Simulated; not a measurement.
# Ce2, a composed functional +U: a self-consistent calculation at fixed positions

Program: an electronic-structure code (development build), plane waves with its own PAW datasets. The cell is a known structure type with other elements put in, at an estimated volume. It was generated, and needn't be a real material.

## Input

Lengths are in Å, energies in eV and positions fractional. Keys for the starting density, mixing and convergence are left out.

```yaml
crystal:
  lattice:
    - [3.699361, 0.0, 0.0]
    - [-1.849681, 3.203743, 0.0]
    - [0.0, 0.0, 26.818072]
  atoms:
    - { symbol: Ce, position: [0.33333, 0.66667, 0.25] }
    - { symbol: Ce, position: [0.66666, 0.33333, 0.75] }
kpoints:
  mp_grid: { grid: [6, 6, 1], shift: [0.0, 0.0, 0.5] }
magnetization:
  spin_polarized: false
scf:
  occupations: { method: methfessel_paxton, width: 0.0834 }
hamiltonian:
  pseudopotentials: { kind: paw }
  xc: { exchange: { rpw86: 0.25, rpbe: 0.75 }, correlation: pbe }
  hubbard:
    projectors: all-electron-ortho-atomic
    sites: [{ species: Ce, l: f, u: 4.4, j: 0.57 }]
basis:
  ecutwfc: 420
```

## Result

- Free energy: -13188.5851 eV per cell, -6594.2926 eV per atom (its zero depends on the PAW datasets)
- Energy extrapolated to zero smearing: -13188.5827 eV per cell
- Valence electrons: 24
- k-points at the start of the run: 20 (the crystal's symmetry wasn't imposed)
- Spin: not polarised

Electrons near each atom are the smooth valence density's integral over a sphere (radii in Å: Ce 1.40). The spheres may overlap, only waves up to 11 Å⁻¹ are summed, and the values aren't ionic charges.

| Atom | Electrons |
|---|---|
| Ce 1 | 9.27 |
| Ce 2 | 9.27 |

Eigenvalues of the Hubbard occupation matrices (for one spin):

- Ce 1 4f: 0.00 0.00 0.00 0.00 0.00 0.01 0.47
- Ce 2 4f: 0.00 0.00 0.00 0.00 0.00 0.01 0.47

Long-wave Fourier components of the smooth valence density, as its integral over the cell times exp(-iG·r), in electrons:

| h k l | d, Å | Re | Im |
|---|---|---|---|
| 0 0 2 | 13.409 | -22.7 | 0.00 |
| 0 0 4 | 6.705 | 19.4 | 0.00 |
| 0 0 6 | 4.470 | -15.3 | 0.00 |
| 0 0 8 | 3.352 | 11.3 | 0.00 |
| 0 1 0 | 3.204 | -4.79 | 0.00 |
| 1 -1 0 | 3.204 | -4.79 | 0.00 |
| 1 0 0 | 3.204 | -4.79 | 0.00 |
| 0 1 1 | 3.181 | 8.24 | -0.01 |
| 0 1 -1 | 3.181 | -8.24 | -0.01 |
| 1 -1 1 | 3.181 | 8.24 | -0.01 |
| 1 -1 -1 | 3.181 | -8.24 | -0.01 |
| 1 0 1 | 3.181 | -8.24 | 0.01 |
| 1 0 -1 | 3.181 | 8.24 | 0.01 |
| 0 1 2 | 3.116 | 4.64 | 0.02 |

This state isn't known to be the ground state.
